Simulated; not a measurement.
# Ag3La3, r2SCAN: a self-consistent calculation at fixed positions

Program: an electronic-structure code (development build), plane waves with its own PAW datasets. The cell is a slab in vacuum. It was generated, and needn't be a real material.

## Input

Lengths are in Å, energies in eV and positions fractional. Keys for the starting density, mixing and convergence are left out.

```yaml
crystal:
  lattice:
    - [3.840445, 0.0, 0.0]
    - [0.008476, -3.805882, 0.0]
    - [0.0, 0.0, 26.83049183]
  atoms:
    - { symbol: Ag, position: [0.010001, 0.980927, 0.38601605] }
    - { symbol: Ag, position: [0.01851, 0.998216, 0.53671297] }
    - { symbol: Ag, position: [0.007379, 0.961674, 0.68319627] }
    - { symbol: La, position: [0.465149, 0.508858, 0.31680373] }
    - { symbol: La, position: [0.520779, 0.486931, 0.46145703] }
    - { symbol: La, position: [0.502512, 0.49503, 0.608136] }
kpoints:
  mp_grid: { grid: [5, 5, 1], shift: [0.5, 0.5, 0.0] }
magnetization:
  spin_polarized: false
scf:
  occupations: { method: gaussian, width: 0.2541 }
  lower_state_search: "off"
hamiltonian:
  pseudopotentials: { kind: paw }
  xc: r2scan
efield:
  axis: 3
  dipole_correction: true
basis:
  ecutwfc: 500
```

## Result

- Free energy: -41605.5172 eV per cell, -6934.2529 eV per atom (its zero depends on the PAW datasets)
- Energy extrapolated to zero smearing: -41605.4150 eV per cell
- Valence electrons: 90
- k-points at the start of the run: 13
- Spin: not polarised

Electrons near each atom are the smooth valence density's integral over a sphere (radii in Å: Ag 1.40, La 1.40). The spheres may overlap, only waves up to 11 Å⁻¹ are summed, and the values aren't ionic charges.

| Atom | Electrons |
|---|---|
| Ag 1 | 18.10 |
| Ag 2 | 18.09 |
| Ag 3 | 17.95 |
| La 4 | 8.14 |
| La 5 | 8.13 |
| La 6 | 8.13 |

Long-wave Fourier components of the smooth valence density, as its integral over the cell times exp(-iG·r), in electrons:

| h k l | d, Å | Re | Im |
|---|---|---|---|
| 0 0 1 | 26.831 | -63.7 | 3.49 |
| 0 0 2 | 13.415 | 11.3 | -1.25 |
| 0 0 3 | 8.944 | 19.4 | -4.08 |
| 0 0 4 | 6.708 | -12.2 | 3.07 |
| 0 0 5 | 5.366 | -7.85 | 8.84 |
| 0 0 6 | 4.472 | 11.6 | -23.3 |
| 1 0 0 | 3.840 | 27.6 | -3.69 |
| 0 0 7 | 3.833 | 0.73 | 26.4 |
| 0 1 0 | 3.806 | 27.1 | 5.08 |
| 1 0 1 | 3.802 | -19.9 | 12.0 |
| 1 0 -1 | 3.802 | -18.9 | -7.32 |
| 0 1 1 | 3.768 | -21.0 | 6.97 |
| 0 1 -1 | 3.768 | -17.4 | -11.9 |
| 1 0 2 | 3.692 | 3.08 | -3.79 |

This state isn't known to be the ground state.
